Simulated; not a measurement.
# F6CdPd, LDA with spin-orbit coupling: a self-consistent calculation at fixed positions

Program: an electronic-structure code (development build), plane waves with its own PAW datasets. The cell is strained, with displaced atoms. It was generated, and needn't be a real material.

## Input

Lengths are in Å, energies in eV and positions fractional. Keys for the starting density, mixing and convergence are left out.

```yaml
crystal:
  lattice:
    - [5.042581, 0.003181, -0.002679]
    - [-2.518535, 4.356466, 0.003011]
    - [-2.522902, 1.452918, 4.762099]
  atoms:
    - { symbol: F, position: [0.232842, 0.076063, 0.761153] }
    - { symbol: F, position: [0.881095, 0.414764, 0.744906] }
    - { symbol: F, position: [0.631479, 0.751355, 0.775981] }
    - { symbol: F, position: [0.770973, 0.906807, 0.2714] }
    - { symbol: F, position: [0.112893, 0.626385, 0.246486] }
    - { symbol: F, position: [0.452201, 0.281211, 0.235005] }
    - { symbol: Cd, position: [0.517665, 0.525665, 0.499482] }
    - { symbol: Pd, position: [0.009989, 0.002293, 0.973017], spin: 1, spin_axis: [-0.45201, 0.26031, 0.85319] }
kpoints:
  mp_grid: { grid: [4, 4, 4], shift: [0.0, 0.0, 0.5] }
magnetization:
  noncollinear: true
  spin_orbit: true
scf:
  occupations: { method: fermi_dirac, width: 0.0175 }
hamiltonian:
  pseudopotentials: { kind: paw_fr }
  xc: lda
basis:
  ecutwfc: 420
```

## Result

- Free energy: -19723.2111 eV per cell, -2465.4014 eV per atom (its zero depends on the PAW datasets)
- Energy extrapolated to zero smearing: -19723.2111 eV per cell
- Valence electrons: 80
- k-points at the start of the run: 64
- Spin: spinor wavefunctions, with every site's spin moment under 0.01 μB

Electrons near each atom are the smooth valence density's integral over a sphere (radii in Å: F 0.96, Cd 1.40, Pd 1.40). The spheres may overlap, only waves up to 11 Å⁻¹ are summed, and the values aren't ionic charges.

| Atom | Electrons |
|---|---|
| F 1 | 6.73 |
| F 2 | 6.68 |
| F 3 | 6.73 |
| F 4 | 6.66 |
| F 5 | 6.66 |
| F 6 | 6.59 |
| Cd 7 | 19.38 |
| Pd 8 | 17.75 |

Long-wave Fourier components of the smooth valence density, as its integral over the cell times exp(-iG·r), in electrons:

| h k l | d, Å | Re | Im |
|---|---|---|---|
| 0 0 1 | 4.760 | -1.09 | 2.25 |
| 1 0 0 | 4.176 | -1.41 | 3.81 |
| 1 -1 -1 | 4.174 | -2.58 | -5.42 |
| 0 1 0 | 4.167 | -2.03 | 4.25 |
| 1 0 -1 | 3.727 | 28.5 | -7.02 |
| 0 1 1 | 3.721 | 28.9 | 0.16 |
| 1 -1 0 | 3.720 | 30.6 | -3.27 |
| 1 -1 -2 | 2.765 | 23.0 | -2.93 |
| 1 0 1 | 2.763 | 20.0 | 0.25 |
| 0 1 -1 | 2.761 | 21.2 | -4.55 |
| 2 -1 -1 | 2.521 | 3.71 | -2.88 |
| 1 1 0 | 2.519 | 11.4 | -2.32 |
| 1 -2 -1 | 2.516 | 6.15 | -0.73 |
| 1 0 -2 | 2.391 | -1.53 | -3.89 |

This state isn't known to be the ground state.
